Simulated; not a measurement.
# Sb3CuHf2, a composed functional: a self-consistent calculation at fixed positions

Program: an electronic-structure code (development build), plane waves with its own PAW datasets. The cell is strained, with displaced atoms. It was generated, and needn't be a real material.

## Input

Lengths are in Å, energies in eV and positions fractional. Keys for the starting density, mixing and convergence are left out.

```yaml
crystal:
  lattice:
    - [3.994114, 0.011472, 0.065493]
    - [0.011472, 3.88247, -0.010558]
    - [0.143537, -0.023139, 8.698788]
  atoms:
    - { symbol: Sb, position: [0.482398, 0.494451, 0.003352] }
    - { symbol: Cu, position: [0.069207, 0.986669, 0.997506], spin: 1.0 }
    - { symbol: Hf, position: [0.972119, 0.524909, 0.715624] }
    - { symbol: Hf, position: [0.527342, 0.003774, 0.269536] }
    - { symbol: Sb, position: [0.981179, 0.50397, 0.366265] }
    - { symbol: Sb, position: [0.539439, 0.033242, 0.591076] }
kpoints:
  mp_grid: { grid: [3, 3, 1], shift: [0, 0, 0] }
magnetization:
  spin_polarized: true
scf:
  occupations: { method: cold, width: 0.0912 }
hamiltonian:
  pseudopotentials: { kind: paw }
  xc: { preset: r2scan0, exx: 0.149 }
basis:
  ecutwfc: 500
```

## Result

The hybrid ran on the mesh above. Its free energy and density were then corrected to a 5×5×2 mesh, by adding the change that an r2SCAN run showed between the two meshes.

- Free energy: -57589.7555 eV per cell, -9598.2926 eV per atom (its zero depends on the PAW datasets)
- Valence electrons: 116
- k-points at the start of the run: 5
- Spin: collinear
- Total spin moment of the cell: about 0.2 μB

Electrons near each atom are the smooth valence density's integral over a sphere (radii in Å: Sb 1.40, Cu 1.40, Hf 1.40). The spheres may overlap, only waves up to 11 Å⁻¹ are summed, and the values aren't ionic charges. The spin moments are the program's own, from other spheres that don't overlap.

| Atom | Electrons | Spin moment, μB |
|---|---|---|
| Sb 1 | 13.25 | 0.08 |
| Cu 2 | 18.53 | 0.10 |
| Hf 3 | 23.77 | 0.10 |
| Hf 4 | 23.95 | 0.08 |
| Sb 5 | 13.34 | -0.01 |
| Sb 6 | 13.33 | -0.01 |

Long-wave Fourier components of the smooth valence density, as its integral over the cell times exp(-iG·r), in electrons:

| h k l | d, Å | Re | Im |
|---|---|---|---|
| 0 0 1 | 8.695 | 2.99 | -3.23 |
| 0 0 2 | 4.348 | -7.95 | -2.68 |
| 1 0 0 | 3.992 | 4.05 | 2.93 |
| 0 1 0 | 3.882 | 5.40 | 1.66 |
| 1 0 1 | 3.674 | 3.49 | 13.1 |
| 1 0 -1 | 3.584 | 4.34 | -36.5 |
| 0 1 -1 | 3.552 | 7.66 | 26.0 |
| 0 1 1 | 3.538 | 3.55 | -22.0 |
| 1 0 2 | 2.990 | 2.66 | -5.89 |
| 0 1 -2 | 2.904 | 9.62 | 2.48 |
| 0 0 3 | 2.898 | 47.7 | 5.98 |
| 1 0 -2 | 2.894 | -0.46 | -17.6 |
| 0 1 2 | 2.888 | 8.19 | -6.13 |
| 1 1 0 | 2.792 | -26.9 | 2.10 |

This state isn't known to be the ground state.
